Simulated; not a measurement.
# Ho2Se2, a composed functional: a self-consistent calculation at fixed positions

Program: an electronic-structure code (development build), plane waves with its own PAW datasets. The cell is a known structure type with other elements put in, at an estimated volume. It was generated, and needn't be a real material.

## Input

Lengths are in Å, energies in eV and positions fractional. Keys for the starting density, mixing and convergence are left out.

```yaml
crystal:
  lattice:
    - [2.762988, 2.89868, 0.0]
    - [2.762988, -2.89868, 0.0]
    - [0.075373, 0.0, -22.7295]
  atoms:
    - { symbol: Ho, position: [0.997, 0.997, 0.82479] }
    - { symbol: Ho, position: [0.003, 0.003, 0.17521] }
    - { symbol: Se, position: [0.5074, 0.4912, 0.79886] }
    - { symbol: Se, position: [0.5088, 0.4926, 0.20114] }
kpoints:
  mp_grid: { grid: [5, 5, 1], shift: [0.0, 0.0, 0.5] }
magnetization:
  spin_polarized: false
scf:
  occupations: { method: cold, width: 0.2821 }
  lower_state_search: "off"
hamiltonian:
  pseudopotentials: { kind: paw }
  xc: { exchange: rpbe, correlation: pbe }
basis:
  ecutwfc: 420
```

## Result

- Free energy: -33612.1067 eV per cell, -8403.0267 eV per atom (its zero depends on the PAW datasets)
- Energy extrapolated to zero smearing: -33611.9320 eV per cell
- Valence electrons: 74
- k-points at the start of the run: 9
- Spin: not polarised

Electrons near each atom are the smooth valence density's integral over a sphere (radii in Å: Ho 1.40, Se 1.40). The spheres may overlap, only waves up to 11 Å⁻¹ are summed, and the values aren't ionic charges.

| Atom | Electrons |
|---|---|
| Ho 1 | 18.92 |
| Ho 2 | 18.92 |
| Se 3 | 15.10 |
| Se 4 | 15.10 |

Long-wave Fourier components of the smooth valence density, as its integral over the cell times exp(-iG·r), in electrons:

| h k l | d, Å | Re | Im |
|---|---|---|---|
| 0 0 1 | 22.730 | 28.4 | 0.00 |
| 0 0 2 | 11.365 | -49.3 | 0.00 |
| 0 0 3 | 7.577 | -61.8 | 0.00 |
| 0 0 4 | 5.682 | -1.37 | 0.00 |
| 0 0 5 | 4.546 | 51.1 | 0.00 |
| 0 1 0 | 4.000 | 5.92 | -1.32 |
| 1 0 0 | 4.000 | 5.92 | 1.32 |
| 0 1 1 | 3.941 | 6.06 | -0.39 |
| 1 0 1 | 3.941 | 6.06 | 0.39 |
| 0 1 -1 | 3.938 | 6.90 | -0.40 |
| 1 0 -1 | 3.938 | 6.90 | 0.40 |
| 0 0 6 | 3.788 | 36.8 | 0.00 |
| 0 1 2 | 3.776 | 1.71 | 1.05 |
| 1 0 2 | 3.776 | 1.71 | -1.05 |

This state isn't known to be the ground state.
